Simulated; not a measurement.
# Al4Ag4, PBE: a self-consistent calculation at fixed positions

Program: an electronic-structure code (development build), plane waves with its own PAW datasets. The cell is strained, with displaced atoms. It was generated, and needn't be a real material.

## Input

Lengths are in Å, energies in eV and positions fractional. Keys for the starting density, mixing and convergence are left out.

```yaml
crystal:
  lattice:
    - [4.554707, 2.695905, -0.074858]
    - [-1.565, 2.776903, -0.093557]
    - [-1.51346, 0.630032, 8.633239]
  atoms:
    - { symbol: Al, position: [0.177541, 0.453345, 0.144041] }
    - { symbol: Al, position: [0.667235, 0.826913, 0.129564] }
    - { symbol: Al, position: [0.329107, 0.980099, 0.878785] }
    - { symbol: Al, position: [0.771129, 0.609213, 0.860407] }
    - { symbol: Ag, position: [0.454184, 0.62784, 0.643749] }
    - { symbol: Ag, position: [0.956516, 0.138452, 0.642965] }
    - { symbol: Ag, position: [0.080614, 0.826643, 0.372926] }
    - { symbol: Ag, position: [0.598114, 0.31948, 0.383243] }
kpoints:
  mp_grid: { grid: [4, 6, 2], shift: [0.0, 0.5, 0.5] }
magnetization:
  spin_polarized: false
scf:
  occupations: { method: fermi_dirac }
  lower_state_search: "off"
hamiltonian:
  pseudopotentials: { kind: paw }
  xc: pbe
basis:
  ecutwfc: 420
```

## Result

- Free energy: -32511.6804 eV per cell, -4063.9600 eV per atom (its zero depends on the PAW datasets)
- Energy extrapolated to zero smearing: -32511.6321 eV per cell
- Valence electrons: 88
- k-points at the start of the run: 24
- Spin: not polarised

Electrons near each atom are the smooth valence density's integral over a sphere (radii in Å: Al 1.40, Ag 1.40). The spheres may overlap, only waves up to 11 Å⁻¹ are summed, and the values aren't ionic charges.

| Atom | Electrons |
|---|---|
| Al 1 | 1.97 |
| Al 2 | 2.02 |
| Al 3 | 2.07 |
| Al 4 | 2.16 |
| Ag 5 | 18.18 |
| Ag 6 | 18.10 |
| Ag 7 | 18.08 |
| Ag 8 | 18.07 |

Long-wave Fourier components of the smooth valence density, as its integral over the cell times exp(-iG·r), in electrons:

| h k l | d, Å | Re | Im |
|---|---|---|---|
| 0 0 1 | 8.653 | -41.6 | 3.13 |
| 1 0 0 | 5.248 | 0.28 | 1.47 |
| 1 0 -1 | 4.768 | -1.17 | 0.35 |
| 0 0 2 | 4.327 | -6.43 | 0.77 |
| 1 0 1 | 4.250 | -0.15 | -2.73 |
| 1 0 -2 | 3.572 | 0.02 | 0.55 |
| 0 1 0 | 3.164 | -0.28 | 0.07 |
| 1 0 2 | 3.145 | -2.78 | 1.55 |
| 0 1 1 | 3.096 | 0.91 | 0.85 |
| 0 0 3 | 2.884 | 37.3 | -7.77 |
| 0 1 -1 | 2.862 | -0.43 | 2.33 |
| 1 1 0 | 2.755 | 39.3 | -0.45 |
| 0 1 2 | 2.717 | -0.70 | -0.14 |
| 1 -1 -1 | 2.678 | 27.0 | -5.81 |

This state isn't known to be the ground state.
